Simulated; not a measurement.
# Ba2YF6Re, r2SCAN: a self-consistent calculation at fixed positions

Program: an electronic-structure code (development build), plane waves with its own PAW datasets. The cell is a known structure type with other elements put in, then strained and with its atoms displaced. It was generated, and needn't be a real material.

## Input

Lengths are in Å, energies in eV and positions fractional. Keys for the starting density, mixing and convergence are left out.

```yaml
crystal:
  lattice:
    - [0.000647, 4.198839, 4.177492]
    - [4.189852, -0.016936, 4.195076]
    - [4.204482, 4.231052, -0.031566]
  atoms:
    - { symbol: Ba, position: [0.251629, 0.23101, 0.247269] }
    - { symbol: Ba, position: [0.764454, 0.723075, 0.753574] }
    - { symbol: "Y", position: [0.497491, 0.495136, 0.514343] }
    - { symbol: F, position: [0.742833, 0.253165, 0.260273] }
    - { symbol: F, position: [0.256639, 0.734933, 0.267904] }
    - { symbol: F, position: [0.246101, 0.770878, 0.768564] }
    - { symbol: F, position: [0.738362, 0.228166, 0.768186] }
    - { symbol: F, position: [0.211024, 0.266775, 0.76104] }
    - { symbol: F, position: [0.723753, 0.777649, 0.281436] }
    - { symbol: Re, position: [0.989908, 0.996768, 0.020738] }
kpoints:
  mp_grid: { grid: [4, 4, 4], shift: [0.5, 0.5, 0.0] }
magnetization:
  spin_polarized: false
scf:
  occupations: { method: fermi_dirac }
  lower_state_search: "off"
hamiltonian:
  pseudopotentials: { kind: paw }
  xc: r2scan
basis:
  ecutwfc: 500
```

## Result

- Free energy: -31532.5208 eV per cell, -3153.2521 eV per atom (its zero depends on the PAW datasets)
- Energy extrapolated to zero smearing: -31532.4103 eV per cell
- Valence electrons: 88
- k-points at the start of the run: 32
- Spin: not polarised

Electrons near each atom are the smooth valence density's integral over a sphere (radii in Å: Ba 1.40, Y 1.40, F 0.96, Re 1.40). The spheres may overlap, only waves up to 11 Å⁻¹ are summed, and the values aren't ionic charges.

| Atom | Electrons |
|---|---|
| Ba 1 | 7.46 |
| Ba 2 | 7.46 |
| Y 3 | 9.43 |
| F 4 | 6.82 |
| F 5 | 6.80 |
| F 6 | 6.81 |
| F 7 | 6.80 |
| F 8 | 6.81 |
| F 9 | 6.82 |
| Re 10 | 14.04 |

Long-wave Fourier components of the smooth valence density, as its integral over the cell times exp(-iG·r), in electrons:

| h k l | d, Å | Re | Im |
|---|---|---|---|
| 0 0 1 | 4.888 | 3.68 | -0.77 |
| 0 1 0 | 4.866 | 5.01 | -0.09 |
| 1 1 1 | 4.840 | 5.37 | -0.52 |
| 1 0 0 | 4.839 | 4.08 | 0.67 |
| 1 0 1 | 4.223 | 19.4 | 0.69 |
| 1 1 0 | 4.202 | 19.3 | 0.52 |
| 0 1 1 | 4.197 | 19.2 | -4.47 |
| 0 1 -1 | 2.996 | 9.68 | 0.65 |
| 1 1 2 | 2.982 | 9.21 | -0.30 |
| 1 0 -1 | 2.974 | 9.79 | -1.73 |
| 1 -1 0 | 2.971 | 8.70 | 2.53 |
| 1 2 1 | 2.965 | 9.62 | 7.11 |
| 2 1 1 | 2.962 | 9.51 | -2.60 |
| 1 0 2 | 2.555 | 1.58 | -0.73 |

This state isn't known to be the ground state.
